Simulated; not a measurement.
# P10Nd2, a composed functional: a self-consistent calculation at fixed positions

Program: an electronic-structure code (development build), plane waves with its own PAW datasets. The cell is a known structure type with other elements put in, then strained and with its atoms displaced. It was generated, and needn't be a real material.

## Input

Lengths are in Å, energies in eV and positions fractional. Keys for the starting density, mixing and convergence are left out.

```yaml
crystal:
  lattice:
    - [4.908771, -0.086768, 0.010902]
    - [-0.171813, 9.422064, -0.045579]
    - [-1.468667, 0.000827, 5.2626]
  atoms:
    - { symbol: P, position: [0.219927, 0.239295, 0.551213] }
    - { symbol: P, position: [0.791592, 0.749708, 0.435302] }
    - { symbol: Nd, position: [0.461774, 0.257191, 0.153883] }
    - { symbol: Nd, position: [0.523178, 0.752956, 0.869237] }
    - { symbol: P, position: [0.806857, 0.046687, 0.894203] }
    - { symbol: P, position: [0.20427, 0.538085, 0.139819] }
    - { symbol: P, position: [0.183619, 0.964628, 0.101281] }
    - { symbol: P, position: [0.795035, 0.450732, 0.900615] }
    - { symbol: P, position: [0.916385, 0.090053, 0.541966] }
    - { symbol: P, position: [0.112081, 0.585887, 0.471768] }
    - { symbol: P, position: [0.14844, 0.914179, 0.477931] }
    - { symbol: P, position: [0.857235, 0.412661, 0.540322] }
kpoints:
  mp_grid: { grid: [4, 2, 4], shift: [0.5, 0.0, 0.5] }
magnetization:
  spin_polarized: false
scf:
  occupations: { method: fermi_dirac }
  lower_state_search: "off"
hamiltonian:
  pseudopotentials: { kind: paw }
  xc: { exchange: { pbe: 0.41, slater: 0.59 }, correlation: pbe }
basis:
  ecutwfc: 420
```

## Result

- Free energy: -21653.8336 eV per cell, -1804.4861 eV per atom (its zero depends on the PAW datasets)
- Energy extrapolated to zero smearing: -21653.1951 eV per cell
- Valence electrons: 78
- k-points at the start of the run: 16
- Spin: not polarised

Electrons near each atom are the smooth valence density's integral over a sphere (radii in Å: P 1.39, Nd 1.40). The spheres may overlap, only waves up to 11 Å⁻¹ are summed, and the values aren't ionic charges.

| Atom | Electrons |
|---|---|
| P 1 | 4.78 |
| P 2 | 4.60 |
| Nd 3 | 11.53 |
| Nd 4 | 11.48 |
| P 5 | 4.78 |
| P 6 | 4.81 |
| P 7 | 4.82 |
| P 8 | 4.71 |
| P 9 | 5.17 |
| P 10 | 5.11 |
| P 11 | 4.92 |
| P 12 | 4.90 |

Long-wave Fourier components of the smooth valence density, as its integral over the cell times exp(-iG·r), in electrons:

| h k l | d, Å | Re | Im |
|---|---|---|---|
| 0 1 0 | 9.417 | -0.04 | -0.74 |
| 0 0 1 | 5.266 | 3.43 | -1.16 |
| 1 0 0 | 4.729 | -4.45 | -1.45 |
| 0 2 0 | 4.709 | -9.00 | 0.74 |
| 0 1 -1 | 4.615 | 9.51 | -0.59 |
| 0 1 1 | 4.577 | -9.14 | 2.11 |
| 1 -1 0 | 4.290 | 3.15 | -0.81 |
| 1 1 0 | 4.164 | -1.12 | -1.38 |
| 1 0 -1 | 4.104 | -7.85 | 0.05 |
| 1 -1 -1 | 3.797 | 13.0 | 3.12 |
| 1 1 -1 | 3.729 | -13.4 | -1.43 |
| 0 2 -1 | 3.527 | -3.45 | 0.62 |
| 0 2 1 | 3.494 | -3.11 | 1.67 |
| 1 -2 0 | 3.400 | 19.6 | 2.03 |

This state isn't known to be the ground state.
